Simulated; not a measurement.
# Tl2Se6NaMo, a composed functional: a self-consistent calculation at fixed positions

Program: an electronic-structure code (development build), plane waves with its own PAW datasets. The cell is a known structure type with other elements put in, then strained and with its atoms displaced. It was generated, and needn't be a real material.

## Input

Lengths are in Å, energies in eV and positions fractional. Keys for the starting density, mixing and convergence are left out.

```yaml
crystal:
  lattice:
    - [0.099139, 5.113171, 5.03023]
    - [4.89649, 0.077317, 5.052051]
    - [4.949638, 5.188141, 0.024169]
  atoms:
    - { symbol: Tl, position: [0.28737, 0.226997, 0.236646] }
    - { symbol: Tl, position: [0.768224, 0.756545, 0.726549] }
    - { symbol: Se, position: [0.751279, 0.250154, 0.255751] }
    - { symbol: Se, position: [0.255372, 0.751131, 0.239785] }
    - { symbol: Se, position: [0.251407, 0.746119, 0.748145] }
    - { symbol: Se, position: [0.759841, 0.269245, 0.728316] }
    - { symbol: Se, position: [0.285721, 0.206827, 0.745848] }
    - { symbol: Se, position: [0.757495, 0.780732, 0.251272] }
    - { symbol: Na, position: [0.501696, 0.446634, 0.517351] }
    - { symbol: Mo, position: [0.028173, 0.933483, 0.046324] }
kpoints:
  mp_grid: { grid: [3, 3, 3], shift: [0.0, 0.5, 0.5] }
magnetization:
  spin_polarized: false
scf:
  occupations: { method: fermi_dirac }
  lower_state_search: "off"
hamiltonian:
  pseudopotentials: { kind: paw }
  xc: { exchange: rpw86, correlation: pbe }
basis:
  ecutwfc: 420
```

## Result

- Free energy: -62560.8704 eV per cell, -6256.0870 eV per atom (its zero depends on the PAW datasets)
- Energy extrapolated to zero smearing: -62560.7613 eV per cell
- Valence electrons: 145
- k-points at the start of the run: 14
- Spin: not polarised

Electrons near each atom are the smooth valence density's integral over a sphere (radii in Å: Tl 1.40, Se 1.40, Na 1.40, Mo 1.40). The spheres may overlap, only waves up to 11 Å⁻¹ are summed, and the values aren't ionic charges.

| Atom | Electrons |
|---|---|
| Tl 1 | 11.13 |
| Tl 2 | 11.13 |
| Se 3 | 14.96 |
| Se 4 | 15.24 |
| Se 5 | 14.97 |
| Se 6 | 14.79 |
| Se 7 | 14.91 |
| Se 8 | 15.22 |
| Na 9 | 9.04 |
| Mo 10 | 13.12 |

Long-wave Fourier components of the smooth valence density, as its integral over the cell times exp(-iG·r), in electrons:

| h k l | d, Å | Re | Im |
|---|---|---|---|
| 1 1 1 | 5.854 | 8.24 | -2.73 |
| 0 0 1 | 5.815 | 0.27 | -2.55 |
| 0 1 0 | 5.733 | 9.47 | 2.37 |
| 1 0 0 | 5.699 | 0.01 | -1.38 |
| 1 0 1 | 5.110 | 24.9 | -10.3 |
| 1 1 0 | 5.029 | 25.8 | 7.27 |
| 0 1 1 | 4.872 | 25.2 | 2.13 |
| 2 1 1 | 3.585 | 8.32 | 2.82 |
| 0 1 -1 | 3.584 | 6.18 | 11.8 |
| 1 1 2 | 3.581 | 7.27 | -4.02 |
| 1 2 1 | 3.515 | 7.94 | 6.90 |
| 1 0 -1 | 3.483 | 7.23 | -2.95 |
| 1 -1 0 | 3.474 | 3.79 | -14.7 |
| 2 1 2 | 3.093 | -0.84 | -4.90 |

This state isn't known to be the ground state.
